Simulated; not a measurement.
# Re5Sb4, revPBE: a self-consistent calculation at fixed positions

Program: an electronic-structure code (development build), plane waves with its own PAW datasets. The cell is a known structure type with other elements put in, at an estimated volume. It was generated, and needn't be a real material.

## Input

Lengths are in Å, energies in eV and positions fractional. Keys for the starting density, mixing and convergence are left out.

```yaml
crystal:
  lattice:
    - [0.0, 0.0, 3.55655]
    - [5.080082, -5.080082, 1.778275]
    - [5.080082, 5.080082, -1.778275]
  atoms:
    - { symbol: Re, position: [0.0, 0.0, 0.0] }
    - { symbol: Sb, position: [0.284, 0.7678, 0.3358] }
    - { symbol: Sb, position: [0.0518, 0.6642, 0.7678] }
    - { symbol: Sb, position: [0.716, 0.2322, 0.6642] }
    - { symbol: Sb, position: [0.9482, 0.3358, 0.2322] }
    - { symbol: Re, position: [0.3682, 0.9368, 0.6732] }
    - { symbol: Re, position: [0.305, 0.3268, 0.9368] }
    - { symbol: Re, position: [0.6318, 0.0632, 0.3268] }
    - { symbol: Re, position: [0.695, 0.6732, 0.0632] }
kpoints:
  mp_grid: { grid: [5, 3, 3], shift: [0.5, 0.0, 0.0] }
magnetization:
  spin_polarized: false
scf:
  occupations: { method: fermi_dirac, width: 0.0251 }
  lower_state_search: "off"
hamiltonian:
  pseudopotentials: { kind: paw }
  xc: revpbe
basis:
  ecutwfc: 420
```

## Result

- Free energy: -80343.1837 eV per cell, -8927.0204 eV per atom (its zero depends on the PAW datasets)
- Energy extrapolated to zero smearing: -80343.1752 eV per cell
- Valence electrons: 135
- k-points at the start of the run: 23
- Spin: not polarised

Electrons near each atom are the smooth valence density's integral over a sphere (radii in Å: Re 1.40, Sb 1.40). The spheres may overlap, only waves up to 11 Å⁻¹ are summed, and the values aren't ionic charges.

| Atom | Electrons |
|---|---|
| Re 1 | 13.42 |
| Sb 2 | 13.32 |
| Sb 3 | 13.33 |
| Sb 4 | 13.32 |
| Sb 5 | 13.33 |
| Re 6 | 13.57 |
| Re 7 | 13.57 |
| Re 8 | 13.57 |
| Re 9 | 13.57 |

Long-wave Fourier components of the smooth valence density, as its integral over the cell times exp(-iG·r), in electrons:

| h k l | d, Å | Re | Im |
|---|---|---|---|
| 0 0 1 | 7.184 | 14.9 | 0.00 |
| 0 1 0 | 7.184 | 14.9 | 0.00 |
| 0 1 1 | 5.080 | -11.4 | 0.00 |
| 0 1 -1 | 5.080 | -11.4 | 0.00 |
| 0 0 2 | 3.592 | -17.1 | 0.00 |
| 0 2 0 | 3.592 | -17.1 | 0.00 |
| 1 0 0 | 3.357 | 4.71 | 0.00 |
| 1 0 -1 | 3.357 | 4.70 | 0.00 |
| 1 1 0 | 3.357 | 4.70 | 0.00 |
| 1 1 -1 | 3.357 | 4.70 | 0.00 |
| 0 1 2 | 3.213 | -0.89 | 0.00 |
| 0 1 -2 | 3.213 | 5.45 | 0.00 |
| 0 2 1 | 3.213 | 5.44 | 0.00 |
| 0 2 -1 | 3.213 | -0.89 | 0.00 |

This state isn't known to be the ground state.
